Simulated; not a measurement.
# Mn2S4Cs4, PBE: a self-consistent calculation at fixed positions

Program: an electronic-structure code (development build), plane waves with its own PAW datasets. The cell matches entry 1539893 of the Crystallography Open Database, at 0.995 times its volume per atom.

## Input

Lengths are in Å, energies in eV and positions fractional. Keys for the starting density, mixing and convergence are left out.

```yaml
crystal:
  lattice:
    - [0.0, 0.0, 6.403425]
    - [7.576488, 0.0, 0.0]
    - [3.788244, 6.87914, -3.201713]
  atoms:
    - { symbol: Mn, position: [0.25, 0.0, 0.0] }
    - { symbol: Mn, position: [0.75, 0.0, 0.0] }
    - { symbol: S, position: [0.9047, 0.2732, 0.8094] }
    - { symbol: S, position: [0.0953, 0.7268, 0.1906] }
    - { symbol: S, position: [0.5953, 0.0826, 0.1906] }
    - { symbol: S, position: [0.4047, 0.9174, 0.8094] }
    - { symbol: Cs, position: [0.1504, 0.1924, 0.3008] }
    - { symbol: Cs, position: [0.8496, 0.8076, 0.6992] }
    - { symbol: Cs, position: [0.3496, 0.4932, 0.6992] }
    - { symbol: Cs, position: [0.6504, 0.5068, 0.3008] }
kpoints:
  mp_grid: { grid: [3, 3, 3], shift: [0.0, 0.0, 0.0] }
magnetization:
  spin_polarized: false
scf:
  occupations: { method: fermi_dirac, width: 0.0149 }
  lower_state_search: "off"
hamiltonian:
  pseudopotentials: { kind: paw }
  xc: pbe
basis:
  ecutwfc: 420
```

## Result

- Free energy: -34094.3097 eV per cell, -3409.4310 eV per atom (its zero depends on the PAW datasets)
- Energy extrapolated to zero smearing: -34094.3034 eV per cell
- Valence electrons: 90
- k-points at the start of the run: 8
- Spin: not polarised

Electrons near each atom are the smooth valence density's integral over a sphere (radii in Å: Mn 1.40, S 1.32, Cs 1.40). The spheres may overlap, only waves up to 11 Å⁻¹ are summed, and the values aren't ionic charges.

| Atom | Electrons |
|---|---|
| Mn 1 | 14.22 |
| Mn 2 | 14.22 |
| S 3 | 5.26 |
| S 4 | 5.26 |
| S 5 | 5.26 |
| S 6 | 5.26 |
| Cs 7 | 6.70 |
| Cs 8 | 6.70 |
| Cs 9 | 6.70 |
| Cs 10 | 6.70 |

Long-wave Fourier components of the smooth valence density, as its integral over the cell times exp(-iG·r), in electrons:

| h k l | d, Å | Re | Im |
|---|---|---|---|
| 0 0 1 | 6.879 | 26.6 | 0.00 |
| 0 1 0 | 6.637 | 26.2 | 0.00 |
| 0 1 1 | 6.637 | 26.2 | 0.00 |
| 1 1 -1 | 3.986 | 1.67 | 0.00 |
| 1 1 1 | 3.986 | -1.67 | 0.00 |
| 1 -1 0 | 3.986 | 1.67 | 0.00 |
| 1 -1 -2 | 3.986 | -1.67 | 0.00 |
| 0 1 2 | 3.923 | 31.7 | 0.00 |
| 0 1 -1 | 3.923 | 31.7 | 0.00 |
| 0 2 1 | 3.788 | 7.20 | 0.00 |
| 0 0 2 | 3.440 | 0.24 | 0.00 |
| 0 2 0 | 3.318 | 20.7 | 0.00 |
| 0 2 2 | 3.318 | 20.7 | 0.00 |
| 2 0 -1 | 3.202 | 3.82 | 0.00 |

This state isn't known to be the ground state.
